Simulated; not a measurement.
# Se2Cu3ClO6, a composed functional: a self-consistent calculation at fixed positions

Program: an electronic-structure code (development build), plane waves with its own PAW datasets. The cell is a crystal's, with a point defect. It was generated, and needn't be a real material.

## Input

Lengths are in Å, energies in eV and positions fractional. Keys for the starting density, mixing and convergence are left out.

```yaml
crystal:
  lattice:
    - [4.364864, 3.171453, -0.026566]
    - [4.282565, -3.053185, -0.057569]
    - [2.605671, -0.000756, -7.128811]
  atoms:
    - { symbol: Se, position: [0.852479, 0.853841, 0.724253] }
    - { symbol: Se, position: [0.158493, 0.158577, 0.250371] }
    - { symbol: Cu, position: [0.008009, 0.002311, 0.0016] }
    - { symbol: Cu, position: [0.441816, 0.439613, 0.805127] }
    - { symbol: Cu, position: [0.566534, 0.545995, 0.190795] }
    - { symbol: Cl, position: [0.702356, 0.692942, 0.375468] }
    - { symbol: O, position: [0.718198, 0.098135, 0.842999] }
    - { symbol: O, position: [0.886267, 0.281766, 0.149889] }
    - { symbol: O, position: [0.265372, 0.881859, 0.154394] }
    - { symbol: O, position: [0.098274, 0.75842, 0.84504] }
    - { symbol: O, position: [0.351098, 0.370047, 0.139527] }
    - { symbol: O, position: [0.620978, 0.647064, 0.87342] }
kpoints:
  mp_grid: { grid: [4, 4, 3], shift: [0.5, 0.5, 0.0] }
magnetization:
  spin_polarized: false
scf:
  occupations: { method: fermi_dirac, width: 0.0128 }
hamiltonian:
  pseudopotentials: { kind: paw }
  xc: { exchange: { rpbe: 0.83, slater: 0.17 }, correlation: pbe }
basis:
  ecutwfc: 420
```

## Result

- Free energy: -35199.5584 eV per cell, -2933.2965 eV per atom (its zero depends on the PAW datasets)
- Energy extrapolated to zero smearing: -35199.5555 eV per cell
- Valence electrons: 132
- k-points at the start of the run: 24
- Spin: not polarised

Electrons near each atom are the smooth valence density's integral over a sphere (radii in Å: Se 1.40, Cu 1.40, Cl 1.28, O 0.95). The spheres may overlap, only waves up to 11 Å⁻¹ are summed, and the values aren't ionic charges.

| Atom | Electrons |
|---|---|
| Se 1 | 16.71 |
| Se 2 | 17.10 |
| Cu 3 | 19.13 |
| Cu 4 | 18.62 |
| Cu 5 | 19.25 |
| Cl 6 | 6.25 |
| O 7 | 5.85 |
| O 8 | 5.83 |
| O 9 | 5.82 |
| O 10 | 5.82 |
| O 11 | 5.84 |
| O 12 | 5.65 |

Long-wave Fourier components of the smooth valence density, as its integral over the cell times exp(-iG·r), in electrons:

| h k l | d, Å | Re | Im |
|---|---|---|---|
| 0 0 1 | 7.103 | 44.3 | -4.79 |
| 1 0 0 | 5.003 | -1.01 | 4.48 |
| 0 1 0 | 4.865 | -1.01 | 3.90 |
| 1 0 1 | 4.565 | -10.2 | -4.99 |
| 0 1 1 | 4.502 | -11.3 | -0.86 |
| 1 1 1 | 4.211 | -19.2 | 3.01 |
| 1 1 0 | 4.045 | 37.3 | -2.90 |
| 1 0 -1 | 3.738 | 18.3 | -5.38 |
| 0 1 -1 | 3.656 | 19.9 | -8.01 |
| 0 0 2 | 3.551 | -38.3 | -0.11 |
| 1 1 2 | 3.309 | -10.5 | -6.15 |
| 1 0 2 | 3.233 | 18.8 | -3.77 |
| 0 1 2 | 3.227 | 17.4 | 0.79 |
| 1 -1 0 | 3.111 | 65.7 | -2.50 |

This state isn't known to be the ground state.
